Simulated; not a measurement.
# Cr10Er2, PBE: a self-consistent calculation at fixed positions

Program: an electronic-structure code (development build), plane waves with its own PAW datasets. The cell is a known structure type with other elements put in, at an estimated volume. It was generated, and needn't be a real material.

## Input

Lengths are in Å, energies in eV and positions fractional. Keys for the starting density, mixing and convergence are left out.

```yaml
crystal:
  lattice:
    - [9.90418887, 0.0, 0.0]
    - [-2.47604722, 4.28864441, 0.0]
    - [0.0, 0.0, 4.04246421]
  atoms:
    - { symbol: Cr, position: [0.16665, 0.6667, 0.0], spin: 3.0 }
    - { symbol: Cr, position: [0.66665, 0.6667, 0.0], spin: -3.0 }
    - { symbol: Cr, position: [0.3333, 0.3333, 0.0], spin: 3.0 }
    - { symbol: Cr, position: [0.8333, 0.3333, 0.0], spin: -3.0 }
    - { symbol: Cr, position: [0.25, 0.0, 0.5], spin: 3.0 }
    - { symbol: Cr, position: [0.75, 0.0, 0.5], spin: -3.0 }
    - { symbol: Cr, position: [0.25, 0.5, 0.5], spin: 3.0 }
    - { symbol: Cr, position: [0.75, 0.5, 0.5], spin: -3.0 }
    - { symbol: Cr, position: [0.0, 0.5, 0.5], spin: 3.0 }
    - { symbol: Cr, position: [0.5, 0.5, 0.5], spin: -3.0 }
    - { symbol: Er, position: [0.0, 0.0, 0.0], spin: 3.0 }
    - { symbol: Er, position: [0.5, 0.0, 0.0], spin: -3.0 }
kpoints:
  mp_grid: { grid: [2, 4, 5], shift: [0.0, 0.0, 0.5] }
magnetization:
  spin_polarized: true
scf:
  occupations: { method: cold, width: 0.0333 }
hamiltonian:
  pseudopotentials: { kind: paw }
  xc: pbe
basis:
  ecutwfc: 420
```

## Result

- Free energy: -57947.7880 eV per cell, -4828.9823 eV per atom (its zero depends on the PAW datasets)
- Energy extrapolated to zero smearing: -57947.7862 eV per cell
- Valence electrons: 184
- k-points at the start of the run: 22 (the crystal's symmetry wasn't imposed)
- Spin: collinear
- Total spin moment of the cell: about 0.0 μB

Electrons near each atom are the smooth valence density's integral over a sphere (radii in Å: Cr 1.40, Er 1.40). The spheres may overlap, only waves up to 11 Å⁻¹ are summed, and the values aren't ionic charges. The spin moments are the program's own, from other spheres that don't overlap.

| Atom | Electrons | Spin moment, μB |
|---|---|---|
| Cr 1 | 13.85 | 0.06 |
| Cr 2 | 13.85 | -0.06 |
| Cr 3 | 13.85 | -0.06 |
| Cr 4 | 13.85 | 0.06 |
| Cr 5 | 13.88 | 0.00 |
| Cr 6 | 13.88 | 0.00 |
| Cr 7 | 13.88 | 0.00 |
| Cr 8 | 13.88 | 0.00 |
| Cr 9 | 13.88 | -0.04 |
| Cr 10 | 13.88 | 0.04 |
| Er 11 | 20.08 | 2.78 |
| Er 12 | 20.08 | -2.78 |

Long-wave Fourier components of the smooth valence density, as its integral over the cell times exp(-iG·r), in electrons:

| h k l | d, Å | Re | Im |
|---|---|---|---|
| 0 1 0 | 4.289 | -10.4 | 0.00 |
| 2 -1 0 | 4.289 | -10.5 | -0.01 |
| 2 0 0 | 4.289 | -10.5 | -0.01 |
| 0 0 1 | 4.043 | 11.9 | 0.00 |
| 0 1 1 | 2.942 | 28.5 | 0.00 |
| 0 1 -1 | 2.942 | 28.5 | 0.00 |
| 2 -1 1 | 2.942 | 28.5 | -0.01 |
| 2 -1 -1 | 2.942 | 28.5 | -0.01 |
| 2 0 1 | 2.942 | 28.5 | -0.01 |
| 2 0 -1 | 2.942 | 28.5 | -0.01 |
| 2 -2 0 | 2.476 | 41.2 | 0.01 |
| 2 1 0 | 2.476 | 41.2 | 0.01 |
| 4 -1 0 | 2.476 | 41.2 | 0.02 |
| 0 2 0 | 2.144 | 50.1 | 0.00 |

This state isn't known to be the ground state. An open f shell has many self-consistent states, and a run often ends in a higher one.
